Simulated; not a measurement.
# Mn2O4Li2, r2SCAN: a self-consistent calculation at fixed positions

Program: an electronic-structure code (development build), plane waves with its own PAW datasets. The cell is a known structure type with other elements put in, at an estimated volume. It was generated, and needn't be a real material.

## Input

Lengths are in Å, energies in eV and positions fractional. Keys for the starting density, mixing and convergence are left out.

```yaml
crystal:
  lattice:
    - [2.89256035, 5.01005898, 0.0]
    - [-1.44628017, 2.50502949, 0.0]
    - [0.0, 0.0, 5.17458071]
  atoms:
    - { symbol: Mn, position: [0.0, 0.0, 0.0] }
    - { symbol: Mn, position: [0.5, 0.0, 0.0] }
    - { symbol: O, position: [0.166665, 0.33334, 0.238] }
    - { symbol: O, position: [0.666665, 0.33334, 0.238] }
    - { symbol: O, position: [0.333335, 0.66666, 0.762] }
    - { symbol: O, position: [0.833335, 0.66666, 0.762] }
    - { symbol: Li, position: [0.0, 0.0, 0.5] }
    - { symbol: Li, position: [0.5, 0.0, 0.5] }
kpoints:
  mp_grid: { grid: [4, 7, 4], shift: [0.0, 0.5, 0.5] }
magnetization:
  spin_polarized: true
scf:
  occupations: { method: fermi_dirac }
hamiltonian:
  pseudopotentials: { kind: paw }
  xc: r2scan
basis:
  ecutwfc: 500
```

## Result

- Free energy: -10498.1232 eV per cell, -1312.2654 eV per atom (its zero depends on the PAW datasets)
- Energy extrapolated to zero smearing: -10498.0401 eV per cell
- Valence electrons: 60
- k-points at the start of the run: 56 (the crystal's symmetry wasn't imposed)
- Spin: collinear
- Total spin moment of the cell: about 0.0 μB

Electrons near each atom are the smooth valence density's integral over a sphere (radii in Å: Mn 1.40, O 0.95, Li 1.40). The spheres may overlap, only waves up to 11 Å⁻¹ are summed, and the values aren't ionic charges. The spin moments are the program's own, from other spheres that don't overlap.

| Atom | Electrons | Spin moment, μB |
|---|---|---|
| Mn 1 | 14.69 | -3.46 |
| Mn 2 | 14.69 | 3.46 |
| O 3 | 5.70 | -0.04 |
| O 4 | 5.70 | 0.04 |
| O 5 | 5.70 | 0.04 |
| O 6 | 5.70 | -0.04 |
| Li 7 | 3.23 | 0.00 |
| Li 8 | 3.23 | 0.00 |

Long-wave Fourier components of the smooth valence density, as the integral over the cell of the density times exp(-iG·r), in electrons:

| h k l | d, Å | Re | Im |
|---|---|---|---|
| 0 0 1 | 5.175 | 22.5 | 0.00 |
| 0 0 2 | 2.587 | 6.08 | 0.00 |
| 2 0 0 | 2.505 | 13.8 | 0.00 |
| 0 1 0 | 2.505 | 13.8 | 0.00 |
| 2 1 0 | 2.505 | 13.8 | 0.00 |
| 2 0 1 | 2.255 | 0.93 | 0.00 |
| 2 0 -1 | 2.255 | 25.3 | 0.00 |
| 0 1 1 | 2.255 | 0.90 | 0.00 |
| 0 1 -1 | 2.255 | 25.2 | 0.00 |
| 2 1 1 | 2.255 | 25.2 | 0.00 |
| 2 1 -1 | 2.255 | 0.90 | 0.00 |
| 2 0 2 | 1.800 | 19.9 | 0.00 |
| 2 0 -2 | 1.800 | 22.7 | 0.00 |
| 0 1 2 | 1.800 | 19.9 | 0.00 |

This state isn't known to be the ground state.
